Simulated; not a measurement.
# RuBr3, a composed functional: a self-consistent calculation at fixed positions

Program: an electronic-structure code (development build), plane waves with its own PAW datasets. The system is an isolated atom, molecule or cluster in a periodic box.

## Input

Lengths are in Å, energies in eV and positions fractional. Keys for the starting density, mixing and convergence are left out.

```yaml
crystal:
  lattice:
    - [16.346833, 0.0, 0.0]
    - [0.0, 16.346833, 0.0]
    - [0.0, 0.0, 16.346833]
  atoms:
    - { symbol: Ru, position: [0.5, 0.5, 0.5] }
    - { symbol: Br, position: [0.64678945, 0.5, 0.560303574] }
    - { symbol: Br, position: [0.426605275, 0.627123393, 0.560303574] }
    - { symbol: Br, position: [0.426605275, 0.372876607, 0.560303574] }
kpoints:
  mp_grid: { grid: [1, 1, 1], shift: [0, 0, 0] }
magnetization:
  spin_polarized: false
scf:
  occupations: { method: fermi_dirac }
hamiltonian:
  pseudopotentials: { kind: paw }
  xc:
    exchange: pbe
    correlation: pbe
    exx: [{ coeff: 0.345, omega: 0.852 }, { coeff: 0.097 }]
basis:
  ecutwfc: 420
```

## Result

- Free energy: -14234.5855 eV per cell, -3558.6464 eV per atom (its zero depends on the PAW datasets)
- Valence electrons: 37
- Spin: not polarised

Electrons near each atom are the smooth valence density's integral over a sphere (radii in Å: Ru 1.40, Br 1.40). The spheres may overlap, only waves up to 11 Å⁻¹ are summed, and the values aren't ionic charges.

| Atom | Electrons |
|---|---|
| Ru 1 | 14.50 |
| Br 2 | 5.93 |
| Br 3 | 5.92 |
| Br 4 | 5.93 |

Long-wave Fourier components of the smooth valence density, as its integral over the cell times exp(-iG·r), in electrons:

| h k l | d, Å | Re | Im |
|---|---|---|---|
| 0 0 1 | 16.347 | -34.6 | 7.68 |
| 0 1 0 | 16.347 | -31.9 | 0.00 |
| 1 0 0 | 16.347 | -31.9 | -0.63 |
| 0 1 1 | 11.559 | 29.9 | -5.98 |
| 0 1 -1 | 11.559 | 29.9 | 5.98 |
| 1 0 1 | 11.559 | 30.2 | -5.42 |
| 1 0 -1 | 11.559 | 29.7 | 6.55 |
| 1 1 0 | 11.559 | 27.5 | -1.15 |
| 1 -1 0 | 11.559 | 27.5 | -1.15 |
| 1 1 1 | 9.438 | -25.6 | 5.56 |
| 1 1 -1 | 9.438 | -26.3 | -3.48 |
| 1 -1 1 | 9.438 | -25.6 | 5.56 |
| 1 -1 -1 | 9.438 | -26.3 | -3.48 |
| 0 0 2 | 8.173 | 28.2 | -13.0 |

This state isn't known to be the ground state.
